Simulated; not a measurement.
# K2Pd2Na2H6, PBEsol: a self-consistent calculation at fixed positions

Program: an electronic-structure code (development build), plane waves with its own PAW datasets. The cell is a known structure type with other elements put in, then strained and with its atoms displaced. It was generated, and needn't be a real material.

## Input

Lengths are in Å, energies in eV and positions fractional. Keys for the starting density, mixing and convergence are left out.

```yaml
crystal:
  lattice:
    - [3.028889, 5.312183, -0.082367]
    - [-2.895329, 5.235072, -0.045318]
    - [-0.037129, -0.073877, 5.942814]
  atoms:
    - { symbol: K, position: [0.666031, 0.687158, 0.247935] }
    - { symbol: K, position: [0.363424, 0.269916, 0.778691] }
    - { symbol: Pd, position: [0.331312, 0.383869, 0.229708] }
    - { symbol: Pd, position: [0.646504, 0.686485, 0.729949] }
    - { symbol: Na, position: [0.000866, 0.998069, 0.006018] }
    - { symbol: Na, position: [0.997272, 0.014007, 0.488907] }
    - { symbol: H, position: [0.186849, 0.170598, 0.269853] }
    - { symbol: H, position: [0.815493, 0.296334, 0.746688] }
    - { symbol: H, position: [0.677054, 0.183807, 0.277623] }
    - { symbol: H, position: [0.868006, 0.821395, 0.700447] }
    - { symbol: H, position: [0.13237, 0.71734, 0.229909] }
    - { symbol: H, position: [0.349811, 0.818386, 0.777682] }
kpoints:
  mp_grid: { grid: [4, 4, 3], shift: [0.5, 0.5, 0.0] }
magnetization:
  spin_polarized: false
scf:
  occupations: { method: cold, width: 0.0522 }
  lower_state_search: "off"
hamiltonian:
  pseudopotentials: { kind: paw }
  xc: pbesol
basis:
  ecutwfc: 420
```

## Result

- Free energy: -19890.1357 eV per cell, -1657.5113 eV per atom (its zero depends on the PAW datasets)
- Energy extrapolated to zero smearing: -19890.1350 eV per cell
- Valence electrons: 78
- k-points at the start of the run: 24
- Spin: not polarised

Electrons near each atom are the smooth valence density's integral over a sphere (radii in Å: K 1.40, Pd 1.40, Na 1.40, H 0.66). The spheres may overlap, only waves up to 11 Å⁻¹ are summed, and the values aren't ionic charges.

| Atom | Electrons |
|---|---|
| K 1 | 7.89 |
| K 2 | 7.91 |
| Pd 3 | 17.26 |
| Pd 4 | 17.29 |
| Na 5 | 8.36 |
| Na 6 | 8.39 |
| H 7 | 0.58 |
| H 8 | 0.58 |
| H 9 | 0.62 |
| H 10 | 0.60 |
| H 11 | 0.67 |
| H 12 | 0.68 |

Long-wave Fourier components of the smooth valence density, as its integral over the cell times exp(-iG·r), in electrons:

| h k l | d, Å | Re | Im |
|---|---|---|---|
| 0 0 1 | 5.941 | 1.14 | -1.02 |
| 1 1 0 | 5.271 | -3.07 | 1.09 |
| 1 0 0 | 5.221 | -8.43 | -0.22 |
| 0 1 0 | 5.108 | -4.27 | 2.90 |
| 1 1 -1 | 3.991 | -17.2 | 9.00 |
| 1 0 -1 | 3.966 | 13.6 | -0.89 |
| 1 1 1 | 3.896 | 16.8 | -0.47 |
| 1 0 1 | 3.878 | -14.9 | -7.63 |
| 0 1 -1 | 3.876 | 10.4 | -8.36 |
| 0 1 1 | 3.871 | -12.3 | 2.77 |
| 2 1 0 | 3.057 | 45.2 | -1.53 |
| 1 2 0 | 2.989 | 41.8 | -7.56 |
| 0 0 2 | 2.971 | -22.7 | -3.69 |
| 1 -1 0 | 2.961 | 42.9 | 4.68 |

This state isn't known to be the ground state.
